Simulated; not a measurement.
# Os4Tb2, r2SCAN +U: a self-consistent calculation at fixed positions

Program: an electronic-structure code (development build), plane waves with its own PAW datasets. The cell is a known structure type with other elements put in, at an estimated volume. It was generated, and needn't be a real material.

## Input

Lengths are in Å, energies in eV and positions fractional. Keys for the starting density, mixing and convergence are left out.

```yaml
crystal:
  lattice:
    - [0.0, 3.87071185, 3.87071185]
    - [3.87071185, 0.0, 3.87071185]
    - [3.87071185, 3.87071185, 0.0]
  atoms:
    - { symbol: Os, position: [0.625, 0.625, 0.625], spin: 2.0 }
    - { symbol: Os, position: [0.125, 0.625, 0.625], spin: 2.0 }
    - { symbol: Os, position: [0.625, 0.625, 0.125], spin: 2.0 }
    - { symbol: Os, position: [0.625, 0.125, 0.625], spin: 2.0 }
    - { symbol: Tb, position: [0.0, 0.0, 0.0], spin: 6.0 }
    - { symbol: Tb, position: [0.25, 0.25, 0.25], spin: 6.0 }
kpoints:
  mp_grid: { grid: [4, 4, 4], shift: [0.0, 0.0, 0.0] }
magnetization:
  spin_polarized: true
scf:
  occupations: { method: fermi_dirac }
hamiltonian:
  pseudopotentials: { kind: paw }
  xc: r2scan
  hubbard:
    projectors: all-electron-ortho-atomic
    sites: [{ species: Tb, l: f, u: 6.78, j: 0.82 }]
basis:
  ecutwfc: 500
```

## Result

- Free energy: -65505.2861 eV per cell, -10917.5477 eV per atom (its zero depends on the PAW datasets)
- Energy extrapolated to zero smearing: -65505.1938 eV per cell
- Valence electrons: 102
- k-points at the start of the run: 8
- Spin: collinear
- Total spin moment of the cell: about 10.6 μB

Electrons near each atom are the smooth valence density's integral over a sphere (radii in Å: Os 1.40, Tb 1.40). The spheres may overlap, only waves up to 11 Å⁻¹ are summed, and the values aren't ionic charges. The spin moments are the program's own, from other spheres that don't overlap.

| Atom | Electrons | Spin moment, μB |
|---|---|---|
| Os 1 | 14.83 | -0.52 |
| Os 2 | 14.83 | -0.52 |
| Os 3 | 14.83 | -0.52 |
| Os 4 | 14.83 | -0.52 |
| Tb 5 | 16.74 | 6.19 |
| Tb 6 | 16.74 | 6.19 |

Long-wave Fourier components of the smooth valence density, as the integral over the cell of the density times exp(-iG·r), in electrons:

| h k l | d, Å | Re | Im |
|---|---|---|---|
| 1 1 1 | 4.470 | -2.67 | -2.67 |
| 0 0 1 | 4.470 | -2.67 | 2.67 |
| 0 1 0 | 4.470 | -2.67 | 2.67 |
| 1 0 0 | 4.470 | -2.67 | 2.67 |
| 1 1 2 | 2.737 | 21.1 | 0.00 |
| 1 2 1 | 2.737 | 21.1 | 0.00 |
| 1 -1 0 | 2.737 | 21.1 | 0.00 |
| 2 1 1 | 2.737 | 21.1 | 0.00 |
| 0 1 -1 | 2.737 | 21.1 | 0.00 |
| 1 0 -1 | 2.737 | 21.1 | 0.00 |
| 0 2 1 | 2.334 | 18.5 | 18.5 |
| 1 2 2 | 2.334 | 18.5 | -18.5 |
| 2 0 1 | 2.334 | 18.5 | 18.5 |
| 2 1 2 | 2.334 | 18.5 | -18.5 |

This state isn't known to be the ground state. An open f shell has many self-consistent states, and a run often ends in a higher one.
